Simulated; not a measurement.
# Na2Al2As2, a composed functional: a self-consistent calculation at fixed positions

Program: an electronic-structure code (development build), plane waves with its own PAW datasets. The cell is a known structure type with other elements put in, then strained and with its atoms displaced. It was generated, and needn't be a real material.

## Input

Lengths are in Å, energies in eV and positions fractional. Keys for the starting density, mixing and convergence are left out.

```yaml
crystal:
  lattice:
    - [4.074195, 0.003143, -0.014092]
    - [-2.034375, 3.455204, 0.014939]
    - [-0.033008, 0.021349, 9.456383]
  atoms:
    - { symbol: Na, position: [0.93698, 0.939929, 0.997003] }
    - { symbol: Na, position: [0.061184, 0.014996, 0.485052] }
    - { symbol: Al, position: [0.369847, 0.750111, 0.776824] }
    - { symbol: Al, position: [0.695036, 0.330536, 0.247522] }
    - { symbol: As, position: [0.361345, 0.638955, 0.294781] }
    - { symbol: As, position: [0.664827, 0.331389, 0.767555] }
kpoints:
  mp_grid: { grid: [4, 4, 1], shift: [0, 0, 0] }
magnetization:
  spin_polarized: false
scf:
  occupations: { method: fermi_dirac }
hamiltonian:
  pseudopotentials: { kind: paw }
  xc: { preset: r2scan0, exx: 0.286 }
basis:
  ecutwfc: 500
```

## Result

The hybrid ran on the mesh above. Its free energy and density were then corrected to a 5×5×2 mesh, by adding the change that an r2SCAN run showed between the two meshes.

- Free energy: -13783.9330 eV per cell, -2297.3222 eV per atom (its zero depends on the PAW datasets)
- Valence electrons: 54
- k-points at the start of the run: 10
- Spin: not polarised

Electrons near each atom are the smooth valence density's integral over a sphere (radii in Å: Na 1.40, Al 1.40, As 1.40). The spheres may overlap, only waves up to 11 Å⁻¹ are summed, and the values aren't ionic charges.

| Atom | Electrons |
|---|---|
| Na 1 | 8.30 |
| Na 2 | 8.30 |
| Al 3 | 2.53 |
| Al 4 | 2.26 |
| As 5 | 14.36 |
| As 6 | 14.44 |

Long-wave Fourier components of the smooth valence density, as its integral over the cell times exp(-iG·r), in electrons:

| h k l | d, Å | Re | Im |
|---|---|---|---|
| 0 0 1 | 9.456 | -1.88 | -0.23 |
| 0 0 2 | 4.728 | -10.4 | 11.6 |
| 1 0 0 | 3.512 | -0.75 | 1.35 |
| 1 -1 0 | 3.508 | 5.04 | -0.64 |
| 0 1 0 | 3.457 | 0.52 | 0.85 |
| 1 -1 -1 | 3.297 | -18.2 | 2.30 |
| 1 0 -1 | 3.297 | 17.5 | 8.06 |
| 1 0 1 | 3.289 | -15.0 | 8.95 |
| 1 -1 1 | 3.280 | 18.3 | -5.96 |
| 0 1 1 | 3.251 | 16.7 | 1.26 |
| 0 1 -1 | 3.242 | -14.9 | -1.36 |
| 0 0 3 | 3.152 | 4.32 | -4.42 |
| 1 -1 -2 | 2.828 | 22.2 | -0.94 |
| 1 0 -2 | 2.825 | 19.7 | 1.28 |

This state isn't known to be the ground state.
